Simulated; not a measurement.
# ScGa3, r2SCAN: a self-consistent calculation at fixed positions

Program: an electronic-structure code (development build), plane waves with its own PAW datasets. The cell is strained, with displaced atoms. It was generated, and needn't be a real material.

## Input

Lengths are in Å, energies in eV and positions fractional. Keys for the starting density, mixing and convergence are left out.

```yaml
crystal:
  lattice:
    - [4.025087, -0.039252, 0.066954]
    - [-0.039252, 4.004862, -0.004996]
    - [0.066954, -0.004996, 4.057248]
  atoms:
    - { symbol: Sc, position: [0.971077, 0.98017, 0.872823] }
    - { symbol: Ga, position: [0.076973, 0.525873, 0.528741] }
    - { symbol: Ga, position: [0.532046, 0.027315, 0.392444] }
    - { symbol: Ga, position: [0.427655, 0.499553, 0.990132] }
kpoints:
  mp_grid: { grid: [5, 5, 5], shift: [0.5, 0.0, 0.5] }
magnetization:
  spin_polarized: false
scf:
  occupations: { method: fermi_dirac }
  lower_state_search: "off"
hamiltonian:
  pseudopotentials: { kind: paw }
  xc: r2scan
basis:
  ecutwfc: 500
```

## Result

- Free energy: -13511.8505 eV per cell, -3377.9626 eV per atom (its zero depends on the PAW datasets)
- Energy extrapolated to zero smearing: -13511.8220 eV per cell
- Valence electrons: 50
- k-points at the start of the run: 63
- Spin: not polarised

Electrons near each atom are the smooth valence density's integral over a sphere (radii in Å: Sc 1.40, Ga 1.40). The spheres may overlap, only waves up to 11 Å⁻¹ are summed, and the values aren't ionic charges.

| Atom | Electrons |
|---|---|
| Sc 1 | 9.86 |
| Ga 2 | 12.35 |
| Ga 3 | 12.19 |
| Ga 4 | 12.30 |

Long-wave Fourier components of the smooth valence density, as its integral over the cell times exp(-iG·r), in electrons:

| h k l | d, Å | Re | Im |
|---|---|---|---|
| 0 0 1 | 4.056 | -2.53 | 1.69 |
| 1 0 0 | 4.023 | -2.62 | -5.88 |
| 0 1 0 | 4.004 | -2.64 | 0.88 |
| 1 0 1 | 2.905 | -3.46 | 10.3 |
| 1 -1 0 | 2.866 | -3.27 | 7.27 |
| 0 1 -1 | 2.852 | -1.14 | 3.53 |
| 0 1 1 | 2.847 | -4.68 | -3.02 |
| 1 1 0 | 2.811 | -1.63 | 14.2 |
| 1 0 -1 | 2.810 | -6.09 | -11.0 |
| 1 -1 1 | 2.369 | 23.2 | 8.59 |
| 1 1 1 | 2.334 | 21.6 | 4.83 |
| 1 -1 -1 | 2.313 | 24.2 | -6.37 |
| 1 1 -1 | 2.287 | 21.9 | -9.38 |
| 0 0 2 | 2.028 | 14.8 | 9.31 |

This state isn't known to be the ground state.
